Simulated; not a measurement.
# DyGe6Fe6, PBE: a self-consistent calculation at fixed positions

Program: an electronic-structure code (development build), plane waves with its own PAW datasets. The cell is a known structure type with other elements put in, then strained and with its atoms displaced. It was generated, and needn't be a real material.

## Input

Lengths are in Å, energies in eV and positions fractional. Keys for the starting density, mixing and convergence are left out.

```yaml
crystal:
  lattice:
    - [2.669929, 4.538695, 0.013675]
    - [-2.519296, 4.451727, -0.026873]
    - [0.063468, -0.011928, 7.959747]
  atoms:
    - { symbol: Dy, position: [0.988936, 0.985774, 0.003417] }
    - { symbol: Ge, position: [0.357912, 0.301836, 0.461153] }
    - { symbol: Ge, position: [0.633275, 0.695066, 0.49678] }
    - { symbol: Ge, position: [0.337291, 0.320991, 0.00158] }
    - { symbol: Ge, position: [0.709652, 0.692279, 0.005412] }
    - { symbol: Ge, position: [0.968123, 0.049914, 0.364598] }
    - { symbol: Ge, position: [0.013297, 0.988894, 0.677314] }
    - { symbol: Fe, position: [0.506071, 0.489466, 0.270846] }
    - { symbol: Fe, position: [0.522537, 0.972516, 0.256682] }
    - { symbol: Fe, position: [0.05817, 0.458312, 0.254965] }
    - { symbol: Fe, position: [0.960447, 0.502509, 0.71237] }
    - { symbol: Fe, position: [0.560689, 0.968401, 0.709424] }
    - { symbol: Fe, position: [0.519512, 0.523531, 0.771848] }
kpoints:
  mp_grid: { grid: [4, 4, 3], shift: [0.0, 0.0, 0.0] }
magnetization:
  spin_polarized: false
scf:
  occupations: { method: fermi_dirac }
  lower_state_search: "off"
hamiltonian:
  pseudopotentials: { kind: paw }
  xc: pbe
basis:
  ecutwfc: 420
```

## Result

- Free energy: -63253.1845 eV per cell, -4865.6296 eV per atom (its zero depends on the PAW datasets)
- Energy extrapolated to zero smearing: -63252.5476 eV per cell
- Valence electrons: 200
- k-points at the start of the run: 26
- Spin: not polarised

Electrons near each atom are the smooth valence density's integral over a sphere (radii in Å: Dy 1.40, Ge 1.40, Fe 1.40). The spheres may overlap, only waves up to 11 Å⁻¹ are summed, and the values aren't ionic charges.

| Atom | Electrons |
|---|---|
| Dy 1 | 18.13 |
| Ge 2 | 13.71 |
| Ge 3 | 13.68 |
| Ge 4 | 13.12 |
| Ge 5 | 13.23 |
| Ge 6 | 13.03 |
| Ge 7 | 13.18 |
| Fe 8 | 16.20 |
| Fe 9 | 16.32 |
| Fe 10 | 16.20 |
| Fe 11 | 16.04 |
| Fe 12 | 16.26 |
| Fe 13 | 15.92 |

Long-wave Fourier components of the smooth valence density, as its integral over the cell times exp(-iG·r), in electrons:

| h k l | d, Å | Re | Im |
|---|---|---|---|
| 0 0 1 | 7.959 | -4.00 | -3.41 |
| 1 0 0 | 4.559 | -12.7 | 11.1 |
| 1 1 0 | 4.493 | -15.8 | 0.72 |
| 0 1 0 | 4.428 | -5.42 | 1.80 |
| 0 0 2 | 3.979 | -24.7 | 2.77 |
| 1 0 1 | 3.977 | -2.22 | 4.52 |
| 1 0 -1 | 3.935 | 19.7 | -5.18 |
| 1 1 -1 | 3.918 | -0.81 | 2.33 |
| 1 1 1 | 3.907 | 12.4 | 10.4 |
| 0 1 -1 | 3.895 | 13.1 | 0.66 |
| 0 1 1 | 3.845 | -10.7 | 5.42 |
| 1 0 2 | 3.016 | 12.6 | -10.7 |
| 1 1 -2 | 2.984 | 6.06 | -8.50 |
| 0 1 -2 | 2.982 | 5.15 | 6.88 |

This state isn't known to be the ground state.
